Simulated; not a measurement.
# La2Se4V2O2, PBE: a self-consistent calculation at fixed positions

Program: an electronic-structure code (development build), plane waves with its own PAW datasets. The cell is a slab in vacuum. It was generated, and needn't be a real material.

## Input

Lengths are in Å, energies in eV and positions fractional. Keys for the starting density, mixing and convergence are left out.

```yaml
crystal:
  lattice:
    - [8.176015, 0.0, 0.0]
    - [-0.064164, 3.985994, 0.0]
    - [0.0, 0.0, 22.37641592]
  atoms:
    - { symbol: La, position: [0.78988, 0.219995, 0.37986423] }
    - { symbol: La, position: [0.198748, 0.688189, 0.40184344] }
    - { symbol: Se, position: [0.796346, 0.683702, 0.49725998] }
    - { symbol: Se, position: [0.219901, 0.779924, 0.55621897] }
    - { symbol: Se, position: [0.551569, 0.198223, 0.60656102] }
    - { symbol: Se, position: [0.459807, 0.195247, 0.44771648] }
    - { symbol: V, position: [0.022337, 0.221017, 0.52883672] }
    - { symbol: V, position: [0.484279, 0.767857, 0.5322207] }
    - { symbol: O, position: [0.943998, 0.292983, 0.62013577] }
    - { symbol: O, position: [0.057104, 0.220888, 0.44413674] }
kpoints:
  mp_grid: { grid: [3, 5, 1], shift: [0.5, 0.0, 0.0] }
magnetization:
  spin_polarized: false
scf:
  occupations: { method: fermi_dirac }
  lower_state_search: "off"
hamiltonian:
  pseudopotentials: { kind: paw }
  xc: pbe
efield:
  axis: 3
  dipole_correction: true
basis:
  ecutwfc: 420
```

## Result

- Free energy: -41338.6311 eV per cell, -4133.8631 eV per atom (its zero depends on the PAW datasets)
- Energy extrapolated to zero smearing: -41338.4200 eV per cell
- Valence electrons: 124
- k-points at the start of the run: 8
- Spin: not polarised

Electrons near each atom are the smooth valence density's integral over a sphere (radii in Å: La 1.40, Se 1.40, V 1.40, O 0.95). The spheres may overlap, only waves up to 11 Å⁻¹ are summed, and the values aren't ionic charges.

| Atom | Electrons |
|---|---|
| La 1 | 8.13 |
| La 2 | 8.16 |
| Se 3 | 14.95 |
| Se 4 | 15.13 |
| Se 5 | 14.76 |
| Se 6 | 15.07 |
| V 7 | 12.08 |
| V 8 | 12.14 |
| O 9 | 5.27 |
| O 10 | 5.67 |

Long-wave Fourier components of the smooth valence density, as its integral over the cell times exp(-iG·r), in electrons:

| h k l | d, Å | Re | Im |
|---|---|---|---|
| 0 0 1 | 22.376 | -110 | 3.46 |
| 0 0 2 | 11.188 | 75.0 | -7.15 |
| 1 0 0 | 8.175 | -5.44 | -1.96 |
| 1 0 1 | 7.679 | 5.46 | -1.78 |
| 1 0 -1 | 7.679 | 4.20 | 7.83 |
| 0 0 3 | 7.459 | -35.0 | 9.85 |
| 1 0 2 | 6.601 | -4.19 | 1.55 |
| 1 0 -2 | 6.601 | -1.35 | -11.2 |
| 0 0 4 | 5.594 | 4.85 | -9.97 |
| 1 0 3 | 5.510 | 1.95 | 0.85 |
| 1 0 -3 | 5.510 | -3.63 | 7.85 |
| 1 0 4 | 4.617 | 0.10 | -2.06 |
| 1 0 -4 | 4.617 | 10.4 | 3.00 |
| 0 0 5 | 4.475 | 8.77 | 7.66 |

This state isn't known to be the ground state.
